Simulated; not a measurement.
# PdH3Eu, PBE: a self-consistent calculation at fixed positions

Program: an electronic-structure code (development build), plane waves with its own PAW datasets. The cell is strained, with displaced atoms. It was generated, and needn't be a real material.

## Input

Lengths are in Å, energies in eV and positions fractional. Keys for the starting density, mixing and convergence are left out.

```yaml
crystal:
  lattice:
    - [3.8674, 0.00149, -0.005286]
    - [0.00149, 3.799806, -0.043112]
    - [-0.005286, -0.043112, 3.790876]
  atoms:
    - { symbol: Pd, position: [0.972611, 0.950894, 0.004085] }
    - { symbol: H, position: [0.480633, 0.017263, 0.025078] }
    - { symbol: H, position: [0.976848, 0.49639, 0.994293] }
    - { symbol: H, position: [0.003366, 0.018913, 0.498058] }
    - { symbol: Eu, position: [0.551586, 0.459579, 0.490898] }
kpoints:
  mp_grid: { grid: [5, 5, 5], shift: [0.0, 0.0, 0.0] }
magnetization:
  spin_polarized: false
scf:
  occupations: { method: fermi_dirac }
  lower_state_search: "off"
hamiltonian:
  pseudopotentials: { kind: paw }
  xc: pbe
basis:
  ecutwfc: 420
```

## Result

- Free energy: -15782.5803 eV per cell, -3156.5161 eV per atom (its zero depends on the PAW datasets)
- Energy extrapolated to zero smearing: -15782.1686 eV per cell
- Valence electrons: 38
- k-points at the start of the run: 63
- Spin: not polarised

Electrons near each atom are the smooth valence density's integral over a sphere (radii in Å: Pd 1.40, H 0.66, Eu 1.40). The spheres may overlap, only waves up to 11 Å⁻¹ are summed, and the values aren't ionic charges.

| Atom | Electrons |
|---|---|
| Pd 1 | 17.50 |
| H 2 | 0.63 |
| H 3 | 0.66 |
| H 4 | 0.64 |
| Eu 5 | 14.75 |

Long-wave Fourier components of the smooth valence density, as its integral over the cell times exp(-iG·r), in electrons:

| h k l | d, Å | Re | Im |
|---|---|---|---|
| 1 0 0 | 3.867 | 3.28 | 6.13 |
| 0 1 0 | 3.799 | 2.58 | 1.03 |
| 0 0 1 | 3.790 | 2.88 | -1.12 |
| 0 1 -1 | 2.714 | 18.1 | 5.37 |
| 1 1 0 | 2.711 | 17.6 | 4.14 |
| 1 0 -1 | 2.711 | 18.0 | -1.24 |
| 1 -1 0 | 2.709 | 17.3 | -6.41 |
| 1 0 1 | 2.703 | 18.3 | -0.60 |
| 0 1 1 | 2.653 | 17.5 | 5.43 |
| 1 1 -1 | 2.224 | -0.97 | 4.97 |
| 1 -1 1 | 2.219 | 0.86 | 1.90 |
| 1 -1 -1 | 2.189 | 1.37 | 2.84 |
| 1 1 1 | 2.186 | -0.78 | 3.80 |
| 2 0 0 | 1.934 | 12.2 | -0.81 |

This state isn't known to be the ground state.
